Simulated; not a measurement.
# Na2MgC2O6, r2SCAN: a self-consistent calculation at fixed positions

Program: an electronic-structure code (development build), plane waves with its own PAW datasets. The cell matches entry 9009293 of the Crystallography Open Database, at 1.007 times its volume per atom.

## Input

Lengths are in Å, energies in eV and positions fractional. Keys for the starting density, mixing and convergence are left out.

```yaml
crystal:
  lattice:
    - [2.47912573, 1.4313267, 5.48755934]
    - [-2.47912573, 1.4313267, 5.48755934]
    - [0.0, -2.86264337, 5.48755934]
  atoms:
    - { symbol: Na, position: [0.20144, 0.20144, 0.20144] }
    - { symbol: Na, position: [0.79856, 0.79856, 0.79856] }
    - { symbol: Mg, position: [0.0, 0.0, 0.0] }
    - { symbol: C, position: [0.59049, 0.59049, 0.59049] }
    - { symbol: C, position: [0.40951, 0.40951, 0.40951] }
    - { symbol: O, position: [0.79945, 0.29894, 0.66984] }
    - { symbol: O, position: [0.66984, 0.79945, 0.29894] }
    - { symbol: O, position: [0.29894, 0.66984, 0.79945] }
    - { symbol: O, position: [0.20055, 0.70106, 0.33016] }
    - { symbol: O, position: [0.33016, 0.20055, 0.70106] }
    - { symbol: O, position: [0.70106, 0.33016, 0.20055] }
kpoints:
  mp_grid: { grid: [4, 4, 4], shift: [0.0, 0.0, 0.0] }
magnetization:
  spin_polarized: false
scf:
  occupations: { method: gaussian, width: 0.1036 }
  lower_state_search: "off"
hamiltonian:
  pseudopotentials: { kind: paw }
  xc: r2scan
basis:
  ecutwfc: 500
```

## Result

- Free energy: -8825.2650 eV per cell, -802.2968 eV per atom (its zero depends on the PAW datasets)
- Energy extrapolated to zero smearing: -8825.2650 eV per cell
- Valence electrons: 72
- k-points at the start of the run: 14
- Spin: not polarised

Electrons near each atom are the smooth valence density's integral over a sphere (radii in Å: Na 1.40, Mg 1.40, C 1.06, O 0.95). The spheres may overlap, only waves up to 11 Å⁻¹ are summed, and the values aren't ionic charges.

| Atom | Electrons |
|---|---|
| Na 1 | 8.35 |
| Na 2 | 8.35 |
| Mg 3 | 9.51 |
| C 4 | 5.92 |
| C 5 | 5.92 |
| O 6 | 6.01 |
| O 7 | 6.01 |
| O 8 | 6.01 |
| O 9 | 6.01 |
| O 10 | 6.01 |
| O 11 | 6.01 |

Long-wave Fourier components of the smooth valence density, as its integral over the cell times exp(-iG·r), in electrons:

| h k l | d, Å | Re | Im |
|---|---|---|---|
| 1 1 1 | 5.488 | 0.72 | 0.00 |
| 0 1 0 | 4.155 | 3.01 | 0.00 |
| 0 0 1 | 4.155 | 3.01 | 0.00 |
| 1 0 0 | 4.155 | 3.01 | 0.00 |
| 0 1 1 | 3.807 | 6.19 | 0.00 |
| 1 0 1 | 3.807 | 6.19 | 0.00 |
| 1 1 0 | 3.807 | 6.19 | 0.00 |
| 1 1 2 | 2.971 | 0.84 | 0.00 |
| 1 2 1 | 2.971 | 0.84 | 0.00 |
| 2 1 1 | 2.971 | 0.84 | 0.00 |
| 2 2 2 | 2.744 | -18.3 | 0.00 |
| 1 2 2 | 2.613 | 27.8 | 0.00 |
| 2 1 2 | 2.613 | 27.8 | 0.00 |
| 2 2 1 | 2.613 | 27.8 | 0.00 |

This state isn't known to be the ground state.
